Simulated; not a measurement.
# Sm2P2Sb4, r2SCAN: a self-consistent calculation at fixed positions

Program: an electronic-structure code (development build), plane waves with its own PAW datasets. The cell is a known structure type with other elements put in, at an estimated volume. It was generated, and needn't be a real material.

## Input

Lengths are in Å, energies in eV and positions fractional. Keys for the starting density, mixing and convergence are left out.

```yaml
crystal:
  lattice:
    - [4.245847, 0.0, 0.0]
    - [2.122923, -10.885358, 0.0]
    - [0.0, 0.0, -4.268708]
  atoms:
    - { symbol: Sm, position: [0.13863, 0.72274, 0.75] }
    - { symbol: Sm, position: [0.86137, 0.27726, 0.25] }
    - { symbol: P, position: [0.1538, 0.0, 0.0] }
    - { symbol: P, position: [0.8462, 0.0, 0.5] }
    - { symbol: Sb, position: [0.40698, 0.18604, 0.75] }
    - { symbol: Sb, position: [0.59302, 0.81396, 0.25] }
    - { symbol: Sb, position: [0.75016, 0.49968, 0.75] }
    - { symbol: Sb, position: [0.24984, 0.50032, 0.25] }
kpoints:
  mp_grid: { grid: [4, 2, 4], shift: [0.0, 0.0, 0.5] }
magnetization:
  spin_polarized: false
scf:
  occupations: { method: gaussian, width: 0.0352 }
  lower_state_search: standard
hamiltonian:
  pseudopotentials: { kind: paw }
  xc: r2scan
basis:
  ecutwfc: 500
```

## Result

- Free energy: -44024.5567 eV per cell, -5503.0696 eV per atom (its zero depends on the PAW datasets)
- Energy extrapolated to zero smearing: -44024.5531 eV per cell
- Valence electrons: 102
- k-points at the start of the run: 12
- Spin: not polarised

Electrons near each atom are the smooth valence density's integral over a sphere (radii in Å: Sm 1.40, P 1.39, Sb 1.40). The spheres may overlap, only waves up to 11 Å⁻¹ are summed, and the values aren't ionic charges.

| Atom | Electrons |
|---|---|
| Sm 1 | 13.76 |
| Sm 2 | 13.76 |
| P 3 | 4.33 |
| P 4 | 4.33 |
| Sb 5 | 13.17 |
| Sb 6 | 13.17 |
| Sb 7 | 13.21 |
| Sb 8 | 13.21 |

Long-wave Fourier components of the smooth valence density, as its integral over the cell times exp(-iG·r), in electrons:

| h k l | d, Å | Re | Im |
|---|---|---|---|
| 0 1 0 | 10.885 | -13.3 | 0.00 |
| 0 2 0 | 5.443 | -9.34 | 0.00 |
| 1 0 0 | 4.167 | -0.79 | 0.00 |
| 1 1 0 | 4.167 | -0.80 | 0.00 |
| 0 1 1 | 3.974 | -1.47 | 0.00 |
| 0 1 -1 | 3.974 | 1.47 | 0.00 |
| 1 2 0 | 3.665 | -11.3 | 0.00 |
| 1 -1 0 | 3.665 | -11.3 | 0.00 |
| 0 3 0 | 3.628 | -24.6 | 0.00 |
| 0 2 1 | 3.359 | 20.3 | 0.00 |
| 0 2 -1 | 3.359 | -20.3 | 0.00 |
| 1 3 0 | 3.040 | 13.6 | 0.00 |
| 1 -2 0 | 3.040 | 13.6 | 0.00 |
| 1 0 1 | 2.982 | 5.04 | -2.65 |

This state isn't known to be the ground state.
